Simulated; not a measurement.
# Ba2In4Ir2, PBE: a self-consistent calculation at fixed positions

Program: an electronic-structure code (development build), plane waves with its own PAW datasets. The cell is disordered. It was generated, and needn't be a real material.

## Input

Lengths are in Å, energies in eV and positions fractional. Keys for the starting density, mixing and convergence are left out.

```yaml
crystal:
  lattice:
    - [7.455618, 0.730319, 0.232139]
    - [-1.130197, 6.983456, -0.570843]
    - [0.1872, 0.404658, 4.21817]
  atoms:
    - { symbol: Ba, position: [0.237814, 0.568455, 0.760874] }
    - { symbol: Ba, position: [0.790394, 0.737988, 0.712387] }
    - { symbol: In, position: [0.758926, 0.080391, 0.220102] }
    - { symbol: In, position: [0.393523, 0.170307, 0.941445] }
    - { symbol: In, position: [0.584201, 0.410451, 0.333109] }
    - { symbol: In, position: [0.118964, 0.932514, 0.249104] }
    - { symbol: Ir, position: [0.468568, 0.820798, 0.2275] }
    - { symbol: Ir, position: [0.998387, 0.180772, 0.709775] }
kpoints:
  mp_grid: { grid: [3, 3, 4], shift: [0.0, 0.5, 0.5] }
magnetization:
  spin_polarized: false
scf:
  occupations: { method: fermi_dirac }
  lower_state_search: "off"
hamiltonian:
  pseudopotentials: { kind: paw }
  xc: pbe
basis:
  ecutwfc: 420
```

## Result

- Free energy: -58159.9514 eV per cell, -7269.9939 eV per atom (its zero depends on the PAW datasets)
- Energy extrapolated to zero smearing: -58159.8761 eV per cell
- Valence electrons: 106
- k-points at the start of the run: 18
- Spin: not polarised

Electrons near each atom are the smooth valence density's integral over a sphere (radii in Å: Ba 1.40, In 1.40, Ir 1.40). The spheres may overlap, only waves up to 11 Å⁻¹ are summed, and the values aren't ionic charges.

| Atom | Electrons |
|---|---|
| Ba 1 | 7.45 |
| Ba 2 | 7.46 |
| In 3 | 11.59 |
| In 4 | 11.48 |
| In 5 | 11.51 |
| In 6 | 11.58 |
| Ir 7 | 15.83 |
| Ir 8 | 15.74 |

Long-wave Fourier components of the smooth valence density, as its integral over the cell times exp(-iG·r), in electrons:

| h k l | d, Å | Re | Im |
|---|---|---|---|
| 1 0 0 | 7.452 | -7.13 | -0.76 |
| 0 1 0 | 7.082 | 21.8 | -5.95 |
| 1 -1 0 | 5.311 | 6.72 | 8.16 |
| 1 1 0 | 4.973 | 14.8 | -9.14 |
| 0 0 1 | 4.226 | 3.67 | -13.3 |
| 1 0 1 | 3.817 | -1.10 | 14.5 |
| 2 0 0 | 3.726 | 12.4 | -0.53 |
| 0 1 1 | 3.649 | 21.0 | -14.7 |
| 0 1 -1 | 3.610 | -4.31 | 9.84 |
| 1 0 -1 | 3.550 | -13.4 | -28.3 |
| 0 2 0 | 3.541 | -7.00 | -4.06 |
| 1 -1 1 | 3.393 | -11.6 | 7.18 |
| 2 -1 0 | 3.391 | 2.25 | 11.4 |
| 1 1 1 | 3.329 | -13.0 | -11.9 |

This state isn't known to be the ground state.
